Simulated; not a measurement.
# SrCGeGa, PBE: a self-consistent calculation at fixed positions

Program: an electronic-structure code (development build), plane waves with its own PAW datasets. The cell is a known structure type with other elements put in, then strained and with its atoms displaced. It was generated, and needn't be a real material.

## Input

Lengths are in Å, energies in eV and positions fractional. Keys for the starting density, mixing and convergence are left out.

```yaml
crystal:
  lattice:
    - [4.216688, 0.002259, -0.003751]
    - [-2.106387, 3.686556, -0.006732]
    - [-0.004414, -0.011697, 4.969272]
  atoms:
    - { symbol: Sr, position: [0.009795, 0.9792, 0.007213] }
    - { symbol: C, position: [0.654329, 0.308562, 0.915915] }
    - { symbol: Ge, position: [0.367063, 0.691089, 0.452522] }
    - { symbol: Ga, position: [0.66393, 0.332455, 0.575317] }
kpoints:
  mp_grid: { grid: [5, 5, 4], shift: [0.5, 0.5, 0.5] }
magnetization:
  spin_polarized: false
scf:
  occupations: { method: fermi_dirac }
  lower_state_search: "off"
hamiltonian:
  pseudopotentials: { kind: paw }
  xc: pbe
basis:
  ecutwfc: 420
```

## Result

- Free energy: -11869.9467 eV per cell, -2967.4867 eV per atom (its zero depends on the PAW datasets)
- Energy extrapolated to zero smearing: -11869.9029 eV per cell
- Valence electrons: 41
- k-points at the start of the run: 50
- Spin: not polarised

Electrons near each atom are the smooth valence density's integral over a sphere (radii in Å: Sr 1.40, C 1.06, Ge 1.40, Ga 1.40). The spheres may overlap, only waves up to 11 Å⁻¹ are summed, and the values aren't ionic charges.

| Atom | Electrons |
|---|---|
| Sr 1 | 8.22 |
| C 2 | 3.81 |
| Ge 3 | 12.92 |
| Ga 4 | 12.86 |

Long-wave Fourier components of the smooth valence density, as its integral over the cell times exp(-iG·r), in electrons:

| h k l | d, Å | Re | Im |
|---|---|---|---|
| 0 0 1 | 4.969 | -11.1 | 2.90 |
| 0 1 0 | 3.688 | -4.21 | -0.74 |
| 1 0 0 | 3.662 | -8.29 | 2.74 |
| 1 -1 0 | 3.659 | -5.75 | -2.71 |
| 0 1 -1 | 2.968 | 3.75 | -1.28 |
| 0 1 1 | 2.955 | 18.4 | -4.58 |
| 1 0 -1 | 2.954 | 20.2 | 2.44 |
| 1 -1 1 | 2.947 | 18.3 | -5.37 |
| 1 -1 -1 | 2.945 | 4.27 | -2.16 |
| 1 0 1 | 2.943 | 7.01 | 0.26 |
| 0 0 2 | 2.485 | 16.4 | -0.41 |
| 1 1 0 | 2.125 | 18.3 | -2.03 |
| 1 -2 0 | 2.123 | 18.6 | -0.40 |
| 2 -1 0 | 2.108 | 18.3 | -2.43 |

This state isn't known to be the ground state.
